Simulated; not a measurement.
# As6V8, r2SCAN: a self-consistent calculation at fixed positions

Program: an electronic-structure code (development build), plane waves with its own PAW datasets. The cell is strained, with displaced atoms. It was generated, and needn't be a real material.

## Input

Lengths are in Å, energies in eV and positions fractional. Keys for the starting density, mixing and convergence are left out.

```yaml
crystal:
  lattice:
    - [0.036876, 3.412386, -0.014603]
    - [6.765293, -1.631604, 0.047148]
    - [1.613263, 0.057375, -8.948422]
  atoms:
    - { symbol: As, position: [0.050148, 0.136719, 0.733272] }
    - { symbol: As, position: [0.954498, 0.876762, 0.273375] }
    - { symbol: V, position: [0.003811, 0.00076, 0.998197] }
    - { symbol: As, position: [0.812544, 0.642868, 0.651983] }
    - { symbol: As, position: [0.173132, 0.3517, 0.35101] }
    - { symbol: V, position: [0.00733, 0.983765, 0.49845] }
    - { symbol: V, position: [0.427617, 0.866487, 0.717001] }
    - { symbol: V, position: [0.563477, 0.12171, 0.272314] }
    - { symbol: V, position: [0.218707, 0.447943, 0.822585] }
    - { symbol: V, position: [0.780189, 0.536395, 0.186556] }
    - { symbol: As, position: [0.344332, 0.703085, 0.993634] }
    - { symbol: As, position: [0.623442, 0.291172, 0.006973] }
    - { symbol: V, position: [0.66667, 0.317384, 0.558778] }
    - { symbol: V, position: [0.363872, 0.684354, 0.447619] }
kpoints:
  mp_grid: { grid: [5, 3, 2], shift: [0.0, 0.0, 0.5] }
magnetization:
  spin_polarized: false
scf:
  occupations: { method: fermi_dirac, width: 0.1309 }
  lower_state_search: "off"
hamiltonian:
  pseudopotentials: { kind: paw }
  xc: r2scan
basis:
  ecutwfc: 500
```

## Result

- Free energy: -52531.0920 eV per cell, -3752.2209 eV per atom (its zero depends on the PAW datasets)
- Energy extrapolated to zero smearing: -52530.7464 eV per cell
- Valence electrons: 194
- k-points at the start of the run: 15
- Spin: not polarised

Electrons near each atom are the smooth valence density's integral over a sphere (radii in Å: As 1.40, V 1.40). The spheres may overlap, only waves up to 11 Å⁻¹ are summed, and the values aren't ionic charges.

| Atom | Electrons |
|---|---|
| As 1 | 14.67 |
| As 2 | 14.79 |
| V 3 | 12.20 |
| As 4 | 14.77 |
| As 5 | 14.67 |
| V 6 | 12.66 |
| V 7 | 12.52 |
| V 8 | 12.58 |
| V 9 | 12.44 |
| V 10 | 12.35 |
| As 11 | 14.34 |
| As 12 | 14.43 |
| V 13 | 12.34 |
| V 14 | 12.37 |

Long-wave Fourier components of the smooth valence density, as the integral over the cell of the density times exp(-iG·r), in electrons:

| h k l | d, Å | Re | Im |
|---|---|---|---|
| 0 0 1 | 8.957 | -8.91 | 0.23 |
| 0 1 0 | 6.682 | 2.28 | -0.51 |
| 0 1 1 | 5.859 | -5.41 | -4.29 |
| 0 1 -1 | 4.964 | -0.92 | -1.22 |
| 0 0 2 | 4.479 | -3.43 | 0.30 |
| 0 1 2 | 4.056 | 4.70 | 2.77 |
| 0 1 -2 | 3.456 | -12.4 | 1.51 |
| 0 2 0 | 3.341 | -4.90 | 2.64 |
| 0 2 1 | 3.322 | 10.7 | -6.58 |
| 1 0 0 | 3.322 | 10.5 | -1.36 |
| 1 -1 0 | 3.290 | 9.84 | -0.80 |
| 1 0 1 | 3.168 | 1.85 | -2.29 |
| 1 -1 -1 | 3.123 | 4.92 | -1.12 |
| 1 0 -1 | 3.064 | -16.2 | -2.28 |

This state isn't known to be the ground state.
